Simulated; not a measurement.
# Sr4Fe2F2O6, PBE: a self-consistent calculation at fixed positions

Program: an electronic-structure code (development build), plane waves with its own PAW datasets. The cell is strained, with displaced atoms. It was generated, and needn't be a real material.

## Input

Lengths are in Å, energies in eV and positions fractional. Keys for the starting density, mixing and convergence are left out.

```yaml
crystal:
  lattice:
    - [3.895474, 0.042006, -0.023265]
    - [0.042006, 3.810719, 0.034064]
    - [-0.079274, 0.116073, 13.467589]
  atoms:
    - { symbol: Sr, position: [0.248802, 0.247707, 0.127274] }
    - { symbol: Sr, position: [0.735793, 0.739347, 0.877935] }
    - { symbol: Sr, position: [0.264604, 0.217558, 0.398643] }
    - { symbol: Sr, position: [0.780981, 0.786553, 0.60358] }
    - { symbol: Fe, position: [0.760833, 0.722043, 0.277702] }
    - { symbol: Fe, position: [0.267413, 0.261736, 0.72428] }
    - { symbol: F, position: [0.748311, 0.745768, 0.069836] }
    - { symbol: F, position: [0.26287, 0.279866, 0.934162] }
    - { symbol: O, position: [0.256716, 0.74353, 0.242852] }
    - { symbol: O, position: [0.749429, 0.249727, 0.248655] }
    - { symbol: O, position: [0.71324, 0.229425, 0.750687] }
    - { symbol: O, position: [0.241614, 0.740867, 0.74787] }
    - { symbol: O, position: [0.74032, 0.755728, 0.421852] }
    - { symbol: O, position: [0.25211, 0.229317, 0.583057] }
kpoints:
  mp_grid: { grid: [5, 5, 2], shift: [0.5, 0.0, 0.5] }
magnetization:
  spin_polarized: false
scf:
  occupations: { method: fermi_dirac }
  lower_state_search: "off"
hamiltonian:
  pseudopotentials: { kind: paw }
  xc: pbe
basis:
  ecutwfc: 420
```

## Result

- Free energy: -28172.0093 eV per cell, -2012.2864 eV per atom (its zero depends on the PAW datasets)
- Energy extrapolated to zero smearing: -28171.8248 eV per cell
- Valence electrons: 122
- k-points at the start of the run: 25
- Spin: not polarised

Electrons near each atom are the smooth valence density's integral over a sphere (radii in Å: Sr 1.40, Fe 1.40, F 0.96, O 0.95). The spheres may overlap, only waves up to 11 Å⁻¹ are summed, and the values aren't ionic charges.

| Atom | Electrons |
|---|---|
| Sr 1 | 8.09 |
| Sr 2 | 8.04 |
| Sr 3 | 8.08 |
| Sr 4 | 8.11 |
| Fe 5 | 16.30 |
| Fe 6 | 16.67 |
| F 7 | 6.68 |
| F 8 | 6.68 |
| O 9 | 5.66 |
| O 10 | 5.68 |
| O 11 | 5.70 |
| O 12 | 5.68 |
| O 13 | 5.61 |
| O 14 | 5.63 |

Long-wave Fourier components of the smooth valence density, as its integral over the cell times exp(-iG·r), in electrons:

| h k l | d, Å | Re | Im |
|---|---|---|---|
| 0 0 1 | 13.465 | -4.52 | -0.09 |
| 0 0 2 | 6.733 | -31.2 | -0.89 |
| 0 0 3 | 4.488 | 10.7 | -0.05 |
| 1 0 0 | 3.895 | -2.49 | -0.20 |
| 0 1 0 | 3.810 | -1.20 | 0.00 |
| 1 0 -1 | 3.753 | -20.5 | 2.14 |
| 1 0 1 | 3.729 | 18.6 | -2.46 |
| 0 1 1 | 3.683 | 15.7 | 1.49 |
| 0 1 -1 | 3.649 | -22.8 | -1.36 |
| 1 0 -2 | 3.389 | 9.56 | 2.16 |
| 0 0 4 | 3.366 | 12.7 | 1.96 |
| 1 0 2 | 3.354 | -7.33 | -1.35 |
| 0 1 2 | 3.341 | -4.65 | -1.52 |
| 0 1 -2 | 3.291 | 10.2 | 2.58 |

This state isn't known to be the ground state.
